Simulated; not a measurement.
# Ho8P6, PBE: a self-consistent calculation at fixed positions

Program: an electronic-structure code (development build), plane waves with its own PAW datasets. The cell is a known structure type with other elements put in, then strained and with its atoms displaced. It was generated, and needn't be a real material.

## Input

Lengths are in Å, energies in eV and positions fractional. Keys for the starting density, mixing and convergence are left out.

```yaml
crystal:
  lattice:
    - [4.554622, 0.007473, -0.001203]
    - [2.269025, -5.039542, -0.004421]
    - [0.003523, -0.01009, -13.346396]
  atoms:
    - { symbol: Ho, position: [0.481802, 0.033916, 0.747086] }
    - { symbol: Ho, position: [0.527182, 0.937816, 0.250541] }
    - { symbol: Ho, position: [0.197762, 0.628756, 0.604666] }
    - { symbol: Ho, position: [0.80862, 0.374667, 0.109526] }
    - { symbol: Ho, position: [0.809914, 0.371425, 0.39352] }
    - { symbol: Ho, position: [0.179825, 0.621624, 0.892886] }
    - { symbol: P, position: [0.891903, 0.216731, 0.87177] }
    - { symbol: P, position: [0.113825, 0.767668, 0.377628] }
    - { symbol: P, position: [0.117292, 0.788116, 0.126061] }
    - { symbol: P, position: [0.874388, 0.233043, 0.621615] }
    - { symbol: Ho, position: [0.514819, 0.974982, 0.499022] }
    - { symbol: Ho, position: [0.497818, 0.997128, 0.000137] }
    - { symbol: P, position: [0.78173, 0.446225, 0.756706] }
    - { symbol: P, position: [0.212355, 0.573888, 0.252217] }
kpoints:
  mp_grid: { grid: [4, 4, 2], shift: [0.0, 0.0, 0.0] }
magnetization:
  spin_polarized: false
scf:
  occupations: { method: fermi_dirac }
  lower_state_search: "off"
hamiltonian:
  pseudopotentials: { kind: paw }
  xc: pbe
basis:
  ecutwfc: 420
```

## Result

- Free energy: -95080.3634 eV per cell, -6791.4545 eV per atom (its zero depends on the PAW datasets)
- Energy extrapolated to zero smearing: -95077.8868 eV per cell
- Valence electrons: 198
- k-points at the start of the run: 20
- Spin: not polarised

Electrons near each atom are the smooth valence density's integral over a sphere (radii in Å: Ho 1.40, P 1.39). The spheres may overlap, only waves up to 11 Å⁻¹ are summed, and the values aren't ionic charges.

| Atom | Electrons |
|---|---|
| Ho 1 | 19.04 |
| Ho 2 | 19.08 |
| Ho 3 | 19.01 |
| Ho 4 | 19.00 |
| Ho 5 | 19.00 |
| Ho 6 | 19.01 |
| P 7 | 5.00 |
| P 8 | 5.00 |
| P 9 | 4.92 |
| P 10 | 4.76 |
| Ho 11 | 19.09 |
| Ho 12 | 19.07 |
| P 13 | 5.27 |
| P 14 | 5.37 |

Long-wave Fourier components of the smooth valence density, as its integral over the cell times exp(-iG·r), in electrons:

| h k l | d, Å | Re | Im |
|---|---|---|---|
| 0 0 1 | 13.346 | -0.97 | -0.55 |
| 0 0 2 | 6.673 | 8.88 | 0.08 |
| 0 1 0 | 5.043 | 14.9 | 6.18 |
| 0 1 1 | 4.720 | -8.38 | -1.96 |
| 0 1 -1 | 4.715 | 8.21 | -3.21 |
| 0 0 3 | 4.449 | -1.22 | 0.21 |
| 1 0 0 | 4.156 | -30.6 | 2.46 |
| 1 1 0 | 4.146 | -28.1 | -3.42 |
| 0 1 2 | 4.026 | -3.30 | -0.65 |
| 0 1 -2 | 4.021 | -3.84 | 1.26 |
| 1 0 -1 | 3.968 | -29.2 | -1.23 |
| 1 0 1 | 3.968 | 32.0 | -1.24 |
| 1 1 1 | 3.961 | -32.5 | -0.17 |
| 1 1 -1 | 3.958 | 29.1 | 1.88 |

This state isn't known to be the ground state.
